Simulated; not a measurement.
# CuMn3N, r2SCANh: a self-consistent calculation at fixed positions

Program: an electronic-structure code (development build), plane waves with its own PAW datasets. The cell is a known structure type with other elements put in, at an estimated volume. It was generated, and needn't be a real material.

## Input

Lengths are in Å, energies in eV and positions fractional. Keys for the starting density, mixing and convergence are left out.

```yaml
crystal:
  lattice:
    - [3.859571, 0.0, 0.0]
    - [0.0, 3.859571, 0.0]
    - [0.0, 0.0, 3.859571]
  atoms:
    - { symbol: Cu, position: [0.0, 0.0, 0.0], spin: 1.0 }
    - { symbol: Mn, position: [0.0, 0.5, 0.5], spin: 4.5 }
    - { symbol: Mn, position: [0.5, 0.0, 0.5], spin: 4.5 }
    - { symbol: Mn, position: [0.5, 0.5, 0.0], spin: 4.5 }
    - { symbol: "N", position: [0.5, 0.5, 0.5] }
kpoints:
  mp_grid: { grid: [5, 5, 5], shift: [0, 0, 0] }
magnetization:
  spin_polarized: true
scf:
  occupations: { method: gaussian, width: 0.0637 }
hamiltonian:
  pseudopotentials: { kind: paw }
  xc: r2scanh
basis:
  ecutwfc: 500
```

## Result

- Free energy: -18726.5173 eV per cell, -3745.3035 eV per atom (its zero depends on the PAW datasets)
- Energy extrapolated to zero smearing: -18726.5173 eV per cell
- Valence electrons: 69
- k-points at the start of the run: 10
- Spin: collinear
- Total spin moment of the cell: about 11.0 μB

Electrons near each atom are the smooth valence density's integral over a sphere (radii in Å: Cu 1.40, Mn 1.40, N 1.02). The spheres may overlap, only waves up to 11 Å⁻¹ are summed, and the values aren't ionic charges. The spin moments are the program's own, from other spheres that don't overlap.

| Atom | Electrons | Spin moment, μB |
|---|---|---|
| Cu 1 | 18.76 | 0.02 |
| Mn 2 | 14.93 | 3.27 |
| Mn 3 | 14.93 | 3.27 |
| Mn 4 | 14.93 | 3.27 |
| N 5 | 5.37 | -0.06 |

Long-wave Fourier components of the smooth valence density, as its integral over the cell times exp(-iG·r), in electrons:

| h k l | d, Å | Re | Im |
|---|---|---|---|
| 0 0 1 | 3.860 | 0.39 | 0.00 |
| 0 1 0 | 3.860 | 0.39 | 0.00 |
| 1 0 0 | 3.860 | 0.39 | 0.00 |
| 0 1 1 | 2.729 | 7.31 | 0.00 |
| 0 1 -1 | 2.729 | 7.31 | 0.00 |
| 1 0 1 | 2.729 | 7.31 | 0.00 |
| 1 0 -1 | 2.729 | 7.31 | 0.00 |
| 1 1 0 | 2.729 | 7.31 | 0.00 |
| 1 -1 0 | 2.729 | 7.31 | 0.00 |
| 1 1 1 | 2.228 | 34.7 | 0.00 |
| 1 1 -1 | 2.228 | 34.7 | 0.00 |
| 1 -1 1 | 2.228 | 34.7 | 0.00 |
| 1 -1 -1 | 2.228 | 34.7 | 0.00 |
| 0 0 2 | 1.930 | 34.8 | 0.00 |

This state isn't known to be the ground state.
